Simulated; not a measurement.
# Br2N2Hf2Lu2Mg2, r2SCAN: a self-consistent calculation at fixed positions

Program: an electronic-structure code (development build), plane waves with its own PAW datasets. The cell is a stack of two films. It was generated, and needn't be a real material.

## Input

Lengths are in Å, energies in eV and positions fractional. Keys for the starting density, mixing and convergence are left out.

```yaml
crystal:
  lattice:
    - [3.606737, -0.046824, 0.027015]
    - [0.050407, -3.85334, -0.012146]
    - [0.126781, 0.05295, 16.968589]
  atoms:
    - { symbol: Br, position: [0.430867, 0.930407, 0.293643] }
    - { symbol: Br, position: [0.919707, 0.421018, 0.457779] }
    - { symbol: "N", position: [0.447768, 0.923371, 0.091628] }
    - { symbol: "N", position: [0.933614, 0.447843, 0.138002] }
    - { symbol: Hf, position: [0.961988, 0.937501, 0.16804] }
    - { symbol: Hf, position: [0.433169, 0.433117, 0.056225] }
    - { symbol: Lu, position: [0.189218, 0.32996, 0.600028] }
    - { symbol: Lu, position: [0.165107, 0.310031, 0.80878] }
    - { symbol: Mg, position: [0.651222, 0.808505, 0.706496] }
    - { symbol: Mg, position: [0.661939, 0.806811, 0.909832] }
kpoints:
  mp_grid: { grid: [5, 5, 1], shift: [0.0, 0.5, 0.0] }
magnetization:
  spin_polarized: false
scf:
  occupations: { method: fermi_dirac }
  lower_state_search: "off"
hamiltonian:
  pseudopotentials: { kind: paw }
  xc: r2scan
basis:
  ecutwfc: 500
```

## Result

- Free energy: -71170.7960 eV per cell, -7117.0796 eV per atom (its zero depends on the PAW datasets)
- Energy extrapolated to zero smearing: -71170.7385 eV per cell
- Valence electrons: 146
- k-points at the start of the run: 13
- Spin: not polarised

Electrons near each atom are the smooth valence density's integral over a sphere (radii in Å: Br 1.40, N 1.02, Hf 1.40, Lu 1.40, Mg 1.40). The spheres may overlap, only waves up to 11 Å⁻¹ are summed, and the values aren't ionic charges.

| Atom | Electrons |
|---|---|
| Br 1 | 6.12 |
| Br 2 | 6.09 |
| N 3 | 5.17 |
| N 4 | 5.16 |
| Hf 5 | 24.38 |
| Hf 6 | 24.26 |
| Lu 7 | 22.76 |
| Lu 8 | 22.81 |
| Mg 9 | 9.05 |
| Mg 10 | 8.93 |

Long-wave Fourier components of the smooth valence density, as its integral over the cell times exp(-iG·r), in electrons:

| h k l | d, Å | Re | Im |
|---|---|---|---|
| 0 0 1 | 16.967 | 30.1 | 6.24 |
| 0 0 2 | 8.483 | -6.99 | -42.2 |
| 0 0 3 | 5.656 | -23.6 | -12.6 |
| 0 0 4 | 4.242 | -25.0 | -22.2 |
| 0 1 0 | 3.852 | -10.9 | -20.4 |
| 0 1 -1 | 3.762 | -19.0 | 28.6 |
| 0 1 1 | 3.751 | 21.9 | -9.38 |
| 1 0 0 | 3.606 | 8.95 | -23.6 |
| 1 0 1 | 3.538 | 1.69 | 3.60 |
| 0 1 -2 | 3.516 | -19.9 | -8.50 |
| 1 0 -1 | 3.516 | -30.9 | 7.31 |
| 0 1 2 | 3.499 | -29.6 | -5.14 |
| 0 0 5 | 3.393 | 18.1 | -5.42 |
| 1 0 2 | 3.336 | -30.3 | -8.40 |

This state isn't known to be the ground state.
